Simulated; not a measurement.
# Hg6Si2O7, PBE: a self-consistent calculation at fixed positions

Program: an electronic-structure code (development build), plane waves with its own PAW datasets. The cell is disordered. It was generated, and needn't be a real material.

## Input

Lengths are in Å, energies in eV and positions fractional. Keys for the starting density, mixing and convergence are left out.

```yaml
crystal:
  lattice:
    - [6.703267, 0.05801, 0.60175]
    - [0.254914, 6.994653, 0.424541]
    - [0.141238, -1.097733, 5.882826]
  atoms:
    - { symbol: Hg, position: [0.685079, 0.201544, 0.906993] }
    - { symbol: Hg, position: [0.223703, 0.520963, 0.536067] }
    - { symbol: Hg, position: [0.400737, 0.91858, 0.694176] }
    - { symbol: Hg, position: [0.330445, 0.106392, 0.26347] }
    - { symbol: Hg, position: [0.773989, 0.823396, 0.101891] }
    - { symbol: Hg, position: [0.77434, 0.61775, 0.52857] }
    - { symbol: Si, position: [0.723107, 0.19127, 0.412333] }
    - { symbol: Si, position: [0.475781, 0.577937, 0.908599] }
    - { symbol: O, position: [0.425487, 0.743865, 0.288922] }
    - { symbol: O, position: [0.000559, 0.229136, 0.122526] }
    - { symbol: O, position: [0.026852, 0.833434, 0.743599] }
    - { symbol: O, position: [0.064, 0.132358, 0.767768] }
    - { symbol: O, position: [0.117618, 0.74846, 0.246249] }
    - { symbol: O, position: [0.545432, 0.448039, 0.253938] }
    - { symbol: O, position: [0.322916, 0.281417, 0.80922] }
kpoints:
  mp_grid: { grid: [3, 3, 3], shift: [0.5, 0.0, 0.5] }
magnetization:
  spin_polarized: false
scf:
  occupations: { method: fermi_dirac }
  lower_state_search: "off"
hamiltonian:
  pseudopotentials: { kind: paw }
  xc: pbe
basis:
  ecutwfc: 420
```

## Result

- Free energy: -88098.0002 eV per cell, -5873.2000 eV per atom (its zero depends on the PAW datasets)
- Energy extrapolated to zero smearing: -88097.8397 eV per cell
- Valence electrons: 170
- k-points at the start of the run: 14
- Spin: not polarised

Electrons near each atom are the smooth valence density's integral over a sphere (radii in Å: Hg 1.40, Si 1.40, O 0.95). The spheres may overlap, only waves up to 11 Å⁻¹ are summed, and the values aren't ionic charges.

| Atom | Electrons |
|---|---|
| Hg 1 | 18.42 |
| Hg 2 | 18.33 |
| Hg 3 | 18.42 |
| Hg 4 | 18.36 |
| Hg 5 | 18.40 |
| Hg 6 | 18.42 |
| Si 7 | 2.65 |
| Si 8 | 2.68 |
| O 9 | 5.32 |
| O 10 | 5.27 |
| O 11 | 5.28 |
| O 12 | 5.19 |
| O 13 | 5.26 |
| O 14 | 5.37 |
| O 15 | 5.31 |

Long-wave Fourier components of the smooth valence density, as the integral over the cell of the density times exp(-iG·r), in electrons:

| h k l | d, Å | Re | Im |
|---|---|---|---|
| 0 1 0 | 6.945 | 11.2 | 8.82 |
| 1 0 0 | 6.676 | -17.6 | -2.59 |
| 0 0 1 | 5.900 | -7.97 | 1.07 |
| 1 1 0 | 4.976 | -19.3 | 2.14 |
| 0 1 -1 | 4.813 | 24.9 | -22.6 |
| 1 0 1 | 4.702 | 1.08 | 26.2 |
| 1 -1 0 | 4.665 | 0.71 | -11.8 |
| 0 1 1 | 4.235 | 33.3 | -18.2 |
| 1 0 -1 | 4.185 | -0.73 | 24.1 |
| 1 -1 1 | 4.002 | -0.23 | -13.8 |
| 1 1 -1 | 3.814 | 13.2 | 2.46 |
| 1 1 1 | 3.794 | 13.0 | 20.4 |
| 0 2 0 | 3.472 | -12.4 | -15.3 |
| 1 -1 -1 | 3.392 | 9.78 | 22.7 |

This state isn't known to be the ground state.
